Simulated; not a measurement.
# NaLaO2, a composed functional: a self-consistent calculation at fixed positions

Program: an electronic-structure code (development build), plane waves with its own PAW datasets. The cell is a known structure type with other elements put in, at an estimated volume. It was generated, and needn't be a real material.

## Input

Lengths are in Å, energies in eV and positions fractional. Keys for the starting density, mixing and convergence are left out.

```yaml
crystal:
  lattice:
    - [1.747019, 3.025922, 0.0]
    - [-1.747019, 3.025922, 0.0]
    - [-1.747019, 1.008637, 5.711031]
  atoms:
    - { symbol: Na, position: [0.5, 0.0, 0.5] }
    - { symbol: La, position: [0.0, 0.0, 0.0] }
    - { symbol: O, position: [0.264, 0.472, 0.792] }
    - { symbol: O, position: [0.736, 0.528, 0.208] }
kpoints:
  mp_grid: { grid: [4, 4, 2], shift: [0, 0, 0] }
magnetization:
  spin_polarized: false
scf:
  occupations: { method: fermi_dirac }
hamiltonian:
  pseudopotentials: { kind: paw }
  xc:
    exchange: pbe
    correlation: pbe
    exx: { coeff: 0.335, omega: 0.107 }
basis:
  ecutwfc: 420
```

## Result

The hybrid ran on the mesh above. Its free energy and density were then corrected to a 6×6×3 mesh, by adding the change that a PBE run showed between the two meshes.

- Free energy: -8882.4298 eV per cell, -2220.6075 eV per atom (its zero depends on the PAW datasets)
- Valence electrons: 32
- k-points at the start of the run: 14
- Spin: not polarised

Electrons near each atom are the smooth valence density's integral over a sphere (radii in Å: Na 1.40, La 1.40, O 0.95). The spheres may overlap, only waves up to 11 Å⁻¹ are summed, and the values aren't ionic charges.

| Atom | Electrons |
|---|---|
| Na 1 | 8.27 |
| La 2 | 8.46 |
| O 3 | 5.75 |
| O 4 | 5.75 |

Long-wave Fourier components of the smooth valence density, as its integral over the cell times exp(-iG·r), in electrons:

| h k l | d, Å | Re | Im |
|---|---|---|---|
| 0 0 1 | 5.711 | 2.97 | 0.00 |
| 1 0 0 | 2.980 | -3.45 | 0.00 |
| 0 1 1 | 2.980 | -3.45 | 0.00 |
| 1 1 0 | 2.980 | -3.45 | 0.00 |
| 0 0 2 | 2.856 | 2.58 | 0.00 |
| 1 0 -1 | 2.853 | 1.46 | 0.00 |
| 0 1 0 | 2.853 | 1.46 | 0.00 |
| 1 1 1 | 2.853 | 1.46 | 0.00 |
| 1 0 1 | 2.471 | 16.4 | 0.00 |
| 0 1 2 | 2.471 | 16.4 | 0.00 |
| 1 1 -1 | 2.471 | 16.4 | 0.00 |
| 1 0 -2 | 2.268 | -6.67 | 0.00 |
| 0 1 -1 | 2.268 | -6.67 | 0.00 |
| 1 1 2 | 2.268 | -6.67 | 0.00 |

This state isn't known to be the ground state.
